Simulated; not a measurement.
# Tb2Lu2Se6, a composed functional: a self-consistent calculation at fixed positions

Program: an electronic-structure code (development build), plane waves with its own PAW datasets. The cell is a known structure type with other elements put in, then strained and with its atoms displaced. It was generated, and needn't be a real material.

## Input

Lengths are in Å, energies in eV and positions fractional. Keys for the starting density, mixing and convergence are left out.

```yaml
crystal:
  lattice:
    - [4.096462, 0.046702, 0.054696]
    - [1.972463, -6.446128, 0.037243]
    - [-0.134719, 0.015023, -10.136113]
  atoms:
    - { symbol: Tb, position: [0.739404, 0.516504, 0.74772] }
    - { symbol: Tb, position: [0.254305, 0.506184, 0.251624] }
    - { symbol: Lu, position: [0.019477, 0.001828, 0.995648] }
    - { symbol: Lu, position: [0.01299, 0.996348, 0.502247] }
    - { symbol: Se, position: [0.364627, 0.282172, 0.933136] }
    - { symbol: Se, position: [0.635443, 0.713989, 0.443265] }
    - { symbol: Se, position: [0.624957, 0.711306, 0.056086] }
    - { symbol: Se, position: [0.354095, 0.309491, 0.557527] }
    - { symbol: Se, position: [0.080419, 0.824491, 0.75827] }
    - { symbol: Se, position: [0.907712, 0.173397, 0.248025] }
kpoints:
  mp_grid: { grid: [5, 3, 2], shift: [0.0, 0.5, 0.0] }
magnetization:
  spin_polarized: false
scf:
  occupations: { method: methfessel_paxton, width: 0.0145 }
hamiltonian:
  pseudopotentials: { kind: paw }
  xc: { exchange: r2scan, correlation: pbe }
basis:
  ecutwfc: 500
```

## Result

- Free energy: -82270.1455 eV per cell, -8227.0145 eV per atom (its zero depends on the PAW datasets)
- Energy extrapolated to zero smearing: -82270.1455 eV per cell
- Valence electrons: 184
- k-points at the start of the run: 16
- Spin: not polarised

Electrons near each atom are the smooth valence density's integral over a sphere (radii in Å: Tb 1.40, Lu 1.40, Se 1.40). The spheres may overlap, only waves up to 11 Å⁻¹ are summed, and the values aren't ionic charges.

| Atom | Electrons |
|---|---|
| Tb 1 | 16.55 |
| Tb 2 | 16.52 |
| Lu 3 | 22.78 |
| Lu 4 | 22.69 |
| Se 5 | 15.11 |
| Se 6 | 15.13 |
| Se 7 | 15.11 |
| Se 8 | 15.09 |
| Se 9 | 15.26 |
| Se 10 | 15.15 |

Long-wave Fourier components of the smooth valence density, as its integral over the cell times exp(-iG·r), in electrons:

| h k l | d, Å | Re | Im |
|---|---|---|---|
| 0 0 1 | 10.133 | 0.25 | 2.01 |
| 0 1 0 | 6.468 | 10.5 | 3.15 |
| 0 1 -1 | 5.461 | 9.22 | -0.70 |
| 0 1 1 | 5.444 | -3.55 | -0.55 |
| 0 0 2 | 5.067 | 24.9 | 2.78 |
| 0 1 -2 | 3.995 | 45.2 | -2.55 |
| 0 1 2 | 3.982 | 45.0 | 2.24 |
| 1 0 0 | 3.930 | 25.6 | -4.31 |
| 1 1 0 | 3.878 | 32.2 | -3.00 |
| 1 0 -1 | 3.695 | -0.42 | -1.51 |
| 1 1 -1 | 3.654 | 2.07 | -0.81 |
| 1 0 1 | 3.634 | -0.20 | -0.25 |
| 1 1 1 | 3.590 | -1.13 | -4.21 |
| 0 0 3 | 3.378 | -3.13 | 3.42 |

This state isn't known to be the ground state.
